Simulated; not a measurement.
# Co2NdB2, r2SCAN +U: a self-consistent calculation at fixed positions

Program: an electronic-structure code (development build), plane waves with its own PAW datasets. The cell matches entry 1510999 of the Crystallography Open Database, at 0.982 times its volume per atom.

## Input

Lengths are in Å, energies in eV and positions fractional. Keys for the starting density, mixing and convergence are left out.

```yaml
crystal:
  lattice:
    - [-1.78515509, 1.78515509, 4.88929727]
    - [1.78515509, -1.78515509, 4.88929727]
    - [1.78515509, 1.78515509, -4.88929727]
  atoms:
    - { symbol: Co, position: [0.75, 0.25, 0.5], spin: 3.0 }
    - { symbol: Co, position: [0.25, 0.75, 0.5], spin: 3.0 }
    - { symbol: Nd, position: [0.0, 0.0, 0.0], spin: 3.0 }
    - { symbol: B, position: [0.375, 0.375, 0.0], spin: 0.0 }
    - { symbol: B, position: [0.625, 0.625, 0.0], spin: 0.0 }
kpoints:
  mp_grid: { grid: [5, 5, 7], shift: [0.5, 0.5, 0.0] }
magnetization:
  spin_polarized: true
scf:
  occupations: { method: fermi_dirac }
hamiltonian:
  pseudopotentials: { kind: paw }
  xc: r2scan
  hubbard:
    projectors: all-electron-ortho-atomic
    sites:
      - { species: Co, l: d, u_eff: 3.25 }
      - { species: Nd, l: f, u_eff: 3.58 }
basis:
  ecutwfc: 500
```

## Result

- Free energy: -17917.8154 eV per cell, -3583.5631 eV per atom (its zero depends on the PAW datasets)
- Energy extrapolated to zero smearing: -17917.7723 eV per cell
- Valence electrons: 54
- k-points at the start of the run: 88 (the crystal's symmetry wasn't imposed)
- Spin: collinear
- Total spin moment of the cell: about 6.3 μB

Electrons near each atom are the smooth valence density's integral over a sphere (radii in Å: Co 1.39, Nd 1.40, B 1.15). The spheres may overlap, only waves up to 11 Å⁻¹ are summed, and the values aren't ionic charges. The spin moments are the program's own, from other spheres that don't overlap.

| Atom | Electrons | Spin moment, μB |
|---|---|---|
| Co 1 | 17.08 | 1.73 |
| Co 2 | 17.08 | 1.73 |
| Nd 3 | 11.61 | 3.02 |
| B 4 | 2.79 | -0.18 |
| B 5 | 2.79 | -0.18 |

Long-wave Fourier components of the smooth valence density, as its integral over the cell times exp(-iG·r), in electrons:

| h k l | d, Å | Re | Im |
|---|---|---|---|
| 1 1 -1 | 4.889 | -19.9 | 0.00 |
| 0 1 0 | 3.354 | 5.06 | 0.00 |
| 0 1 -1 | 3.354 | 5.11 | 0.00 |
| 1 0 0 | 3.354 | 5.11 | 0.00 |
| 1 0 -1 | 3.354 | 5.18 | 0.00 |
| 0 0 1 | 2.525 | -15.8 | 0.00 |
| 1 -1 0 | 2.525 | -15.8 | 0.00 |
| 2 2 -2 | 2.445 | 25.1 | 0.00 |
| 1 2 -2 | 2.407 | 5.95 | 0.00 |
| 1 2 -1 | 2.407 | 5.96 | 0.00 |
| 2 1 -2 | 2.407 | 5.91 | 0.00 |
| 2 1 -1 | 2.407 | 5.95 | 0.00 |
| 0 2 -1 | 2.243 | 25.0 | 0.00 |
| 1 1 0 | 2.243 | 25.0 | 0.00 |

This state isn't known to be the ground state. An open f shell has many self-consistent states, and a run often ends in a higher one.
